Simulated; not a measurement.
# Ti2Co2H3Mn3, r2SCAN: a self-consistent calculation at fixed positions

Program: an electronic-structure code (development build), plane waves with its own PAW datasets. The cell is a stack of two films. It was generated, and needn't be a real material.

## Input

Lengths are in Å, energies in eV and positions fractional. Keys for the starting density, mixing and convergence are left out.

```yaml
crystal:
  lattice:
    - [2.716551, -0.010222, 1.7e-05]
    - [-0.011784, 3.135062, 0.02673]
    - [8.7e-05, 0.119777, 13.592856]
  atoms:
    - { symbol: Ti, position: [0.615964, 0.123928, 0.061696] }
    - { symbol: Ti, position: [0.658254, 0.175951, 0.276429] }
    - { symbol: Co, position: [0.135747, 0.69116, 0.173641] }
    - { symbol: Co, position: [0.014629, 0.72797, 0.384475] }
    - { symbol: H, position: [0.081604, 0.121558, 0.534221] }
    - { symbol: H, position: [0.158263, 0.073169, 0.681663] }
    - { symbol: H, position: [0.073423, 0.054889, 0.85637] }
    - { symbol: Mn, position: [0.660217, 0.582659, 0.607369] }
    - { symbol: Mn, position: [0.784954, 0.589305, 0.764178] }
    - { symbol: Mn, position: [0.713085, 0.52755, 0.942662] }
kpoints:
  mp_grid: { grid: [7, 6, 2], shift: [0.0, 0.0, 0.0] }
magnetization:
  spin_polarized: false
scf:
  occupations: { method: fermi_dirac }
  lower_state_search: "off"
hamiltonian:
  pseudopotentials: { kind: paw }
  xc: r2scan
basis:
  ecutwfc: 500
```

## Result

- Free energy: -27022.5919 eV per cell, -2702.2592 eV per atom (its zero depends on the PAW datasets)
- Energy extrapolated to zero smearing: -27022.4120 eV per cell
- Valence electrons: 106
- k-points at the start of the run: 44
- Spin: not polarised

Electrons near each atom are the smooth valence density's integral over a sphere (radii in Å: Ti 1.40, Co 1.39, H 0.66, Mn 1.40). The spheres may overlap, only waves up to 11 Å⁻¹ are summed, and the values aren't ionic charges.

| Atom | Electrons |
|---|---|
| Ti 1 | 11.57 |
| Ti 2 | 11.37 |
| Co 3 | 17.10 |
| Co 4 | 16.59 |
| H 5 | 0.54 |
| H 6 | 0.52 |
| H 7 | 0.54 |
| Mn 8 | 14.36 |
| Mn 9 | 14.50 |
| Mn 10 | 14.82 |

Long-wave Fourier components of the smooth valence density, as its integral over the cell times exp(-iG·r), in electrons:

| h k l | d, Å | Re | Im |
|---|---|---|---|
| 0 0 1 | 13.591 | 6.91 | -11.0 |
| 0 0 2 | 6.796 | -9.88 | -3.32 |
| 0 0 3 | 4.530 | 9.59 | 0.32 |
| 0 0 4 | 3.398 | -9.53 | 5.06 |
| 0 1 0 | 3.135 | -24.8 | 24.6 |
| 0 1 1 | 3.066 | 1.30 | -26.3 |
| 0 1 -1 | 3.043 | -1.77 | 8.06 |
| 0 1 2 | 2.865 | 0.40 | -6.01 |
| 0 1 -2 | 2.828 | 3.33 | -5.92 |
| 0 0 5 | 2.718 | 21.8 | 19.4 |
| 1 0 0 | 2.716 | 7.17 | 26.2 |
| 1 0 1 | 2.664 | -25.9 | -6.91 |
| 1 0 -1 | 2.664 | 11.1 | 13.9 |
| 0 1 3 | 2.599 | 8.43 | -15.3 |

This state isn't known to be the ground state.
